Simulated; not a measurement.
# NiH3Eu, PBE: a self-consistent calculation at fixed positions

Program: an electronic-structure code (development build), plane waves with its own PAW datasets. The cell is a known structure type with other elements put in, at an estimated volume. It was generated, and needn't be a real material.

## Input

Lengths are in Å, energies in eV and positions fractional. Keys for the starting density, mixing and convergence are left out.

```yaml
crystal:
  lattice:
    - [3.77275793, 0.0, 0.0]
    - [0.0, 3.77275793, 0.0]
    - [0.0, 0.0, 3.77275793]
  atoms:
    - { symbol: Ni, position: [0.0, 0.0, 0.0], spin: 2.0 }
    - { symbol: H, position: [0.5, 0.0, 0.0] }
    - { symbol: H, position: [0.0, 0.5, 0.0] }
    - { symbol: H, position: [0.0, 0.0, 0.5] }
    - { symbol: Eu, position: [0.5, 0.5, 0.5], spin: 7.0 }
kpoints:
  mp_grid: { grid: [5, 5, 5], shift: [0.0, 0.0, 0.0] }
magnetization:
  spin_polarized: true
scf:
  occupations: { method: gaussian, width: 0.017 }
hamiltonian:
  pseudopotentials: { kind: paw }
  xc: pbe
basis:
  ecutwfc: 420
```

## Result

- Free energy: -14655.8363 eV per cell, -2931.1673 eV per atom (its zero depends on the PAW datasets)
- Energy extrapolated to zero smearing: -14655.8360 eV per cell
- Valence electrons: 38
- k-points at the start of the run: 10
- Spin: collinear
- Total spin moment of the cell: about 7.3 μB

Electrons near each atom are the smooth valence density's integral over a sphere (radii in Å: Ni 1.38, H 0.66, Eu 1.40). The spheres may overlap, only waves up to 11 Å⁻¹ are summed, and the values aren't ionic charges. The spin moments are the program's own, from other spheres that don't overlap.

| Atom | Electrons | Spin moment, μB |
|---|---|---|
| Ni 1 | 17.62 | 0.27 |
| H 2 | 0.64 | 0.00 |
| H 3 | 0.64 | 0.00 |
| H 4 | 0.64 | 0.00 |
| Eu 5 | 14.79 | 6.67 |

Long-wave Fourier components of the smooth valence density, as its integral over the cell times exp(-iG·r), in electrons:

| h k l | d, Å | Re | Im |
|---|---|---|---|
| 0 0 1 | 3.773 | 4.22 | 0.00 |
| 0 1 0 | 3.773 | 4.22 | 0.00 |
| 1 0 0 | 3.773 | 4.22 | 0.00 |
| 0 1 1 | 2.668 | 20.9 | 0.00 |
| 0 1 -1 | 2.668 | 20.9 | 0.00 |
| 1 0 1 | 2.668 | 20.9 | 0.00 |
| 1 0 -1 | 2.668 | 20.9 | 0.00 |
| 1 1 0 | 2.668 | 20.9 | 0.00 |
| 1 -1 0 | 2.668 | 20.9 | 0.00 |
| 1 1 1 | 2.178 | 2.84 | 0.00 |
| 1 1 -1 | 2.178 | 2.84 | 0.00 |
| 1 -1 1 | 2.178 | 2.84 | 0.00 |
| 1 -1 -1 | 2.178 | 2.84 | 0.00 |
| 0 0 2 | 1.886 | 16.5 | 0.00 |

This state isn't known to be the ground state.
